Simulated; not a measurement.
# Tb2Mn4, r2SCAN: a self-consistent calculation at fixed positions

Program: an electronic-structure code (development build), plane waves with its own PAW datasets. The cell matches entry 1539369 of the Crystallography Open Database, at 1.003 times its volume per atom.

## Input

Lengths are in Å, energies in eV and positions fractional. Keys for the starting density, mixing and convergence are left out.

```yaml
crystal:
  lattice:
    - [0.0, 3.828834, 3.828834]
    - [3.828834, 0.0, 3.828834]
    - [3.828834, 3.828834, 0.0]
  atoms:
    - { symbol: Tb, position: [0.0, 0.0, 0.0] }
    - { symbol: Tb, position: [0.25, 0.25, 0.25] }
    - { symbol: Mn, position: [0.625, 0.625, 0.625] }
    - { symbol: Mn, position: [0.125, 0.625, 0.625] }
    - { symbol: Mn, position: [0.625, 0.625, 0.125] }
    - { symbol: Mn, position: [0.625, 0.125, 0.625] }
kpoints:
  mp_grid: { grid: [4, 4, 4], shift: [0.0, 0.0, 0.0] }
magnetization:
  spin_polarized: false
scf:
  occupations: { method: fermi_dirac }
  lower_state_search: "off"
hamiltonian:
  pseudopotentials: { kind: paw }
  xc: r2scan
basis:
  ecutwfc: 500
```

## Result

- Free energy: -35512.6757 eV per cell, -5918.7793 eV per atom (its zero depends on the PAW datasets)
- Energy extrapolated to zero smearing: -35512.4481 eV per cell
- Valence electrons: 98
- k-points at the start of the run: 8
- Spin: not polarised

Electrons near each atom are the smooth valence density's integral over a sphere (radii in Å: Tb 1.40, Mn 1.40). The spheres may overlap, only waves up to 11 Å⁻¹ are summed, and the values aren't ionic charges.

| Atom | Electrons |
|---|---|
| Tb 1 | 16.85 |
| Tb 2 | 16.85 |
| Mn 3 | 14.37 |
| Mn 4 | 14.37 |
| Mn 5 | 14.37 |
| Mn 6 | 14.37 |

Long-wave Fourier components of the smooth valence density, as the integral over the cell of the density times exp(-iG·r), in electrons:

| h k l | d, Å | Re | Im |
|---|---|---|---|
| 0 0 1 | 4.421 | -3.05 | 3.05 |
| 0 1 0 | 4.421 | -3.05 | 3.05 |
| 1 0 0 | 4.421 | -3.05 | 3.05 |
| 1 1 1 | 4.421 | -3.05 | -3.05 |
| 0 1 -1 | 2.707 | 21.2 | 0.00 |
| 1 0 -1 | 2.707 | 21.2 | 0.00 |
| 1 1 2 | 2.707 | 21.2 | 0.00 |
| 1 2 1 | 2.707 | 21.2 | 0.00 |
| 1 -1 0 | 2.707 | 21.2 | 0.00 |
| 2 1 1 | 2.707 | 21.2 | 0.00 |
| 0 1 2 | 2.309 | 21.2 | 21.2 |
| 0 2 1 | 2.309 | 21.2 | 21.2 |
| 1 0 2 | 2.309 | 21.2 | 21.2 |
| 1 1 -1 | 2.309 | 21.2 | -21.2 |

A later search on this cell and these settings reached a state 159 meV per atom lower, so the state above isn't the ground state. Spin polarisation was switched off, and a magnetic state may lie much lower.
